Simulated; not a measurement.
# S4InCr, a composed functional: a self-consistent calculation at fixed positions

Program: an electronic-structure code (development build), plane waves with its own PAW datasets. The cell is a known structure type with other elements put in, at an estimated volume. It was generated, and needn't be a real material.

## Input

Lengths are in Å, energies in eV and positions fractional. Keys for the starting density, mixing and convergence are left out.

```yaml
crystal:
  lattice:
    - [0.0, 5.550842, 0.0]
    - [5.550842, 0.0, 0.0]
    - [2.775421, 2.775421, -4.470881]
  atoms:
    - { symbol: S, position: [0.3691, 0.4359, 0.7396] }
    - { symbol: S, position: [0.5641, 0.1087, 0.2604] }
    - { symbol: S, position: [0.8913, 0.8245, 0.7396] }
    - { symbol: S, position: [0.1755, 0.6309, 0.2604] }
    - { symbol: In, position: [0.0, 0.0, 0.0] }
    - { symbol: Cr, position: [0.25, 0.75, 0.5] }
kpoints:
  mp_grid: { grid: [4, 4, 4], shift: [0.0, 0.0, 0.5] }
magnetization:
  spin_polarized: false
scf:
  occupations: { method: gaussian, width: 0.0273 }
  lower_state_search: "off"
hamiltonian:
  pseudopotentials: { kind: paw }
  xc:
    exchange: { pbe: { weight: 1.0, kappa: 1.145, mu: 0.2533 } }
    correlation: pbesol
basis:
  ecutwfc: 420
```

## Result

- Free energy: -12694.0779 eV per cell, -2115.6797 eV per atom (its zero depends on the PAW datasets)
- Energy extrapolated to zero smearing: -12694.0772 eV per cell
- Valence electrons: 51
- k-points at the start of the run: 12
- Spin: not polarised

Electrons near each atom are the smooth valence density's integral over a sphere (radii in Å: S 1.32, In 1.40, Cr 1.40). The spheres may overlap, only waves up to 11 Å⁻¹ are summed, and the values aren't ionic charges.

| Atom | Electrons |
|---|---|
| S 1 | 5.50 |
| S 2 | 5.50 |
| S 3 | 5.50 |
| S 4 | 5.50 |
| In 5 | 11.59 |
| Cr 6 | 14.83 |

Long-wave Fourier components of the smooth valence density, as its integral over the cell times exp(-iG·r), in electrons:

| h k l | d, Å | Re | Im |
|---|---|---|---|
| 0 1 0 | 4.716 | 8.35 | 14.2 |
| 0 1 1 | 4.716 | 8.35 | -14.2 |
| 1 0 0 | 4.716 | 8.35 | -14.2 |
| 1 0 1 | 4.716 | 8.35 | 14.2 |
| 0 0 1 | 4.471 | -2.77 | 0.00 |
| 1 1 1 | 3.925 | -2.14 | 0.00 |
| 1 -1 0 | 3.925 | -2.14 | 0.00 |
| 1 1 0 | 2.950 | 16.7 | 9.59 |
| 1 1 2 | 2.950 | 16.7 | -9.59 |
| 1 -1 1 | 2.950 | 16.7 | 9.59 |
| 1 -1 -1 | 2.950 | 16.7 | -9.59 |
| 0 2 1 | 2.775 | 7.94 | 0.00 |
| 2 0 1 | 2.775 | 7.94 | 0.00 |
| 0 1 2 | 2.626 | 7.49 | 7.40 |

This state isn't known to be the ground state.
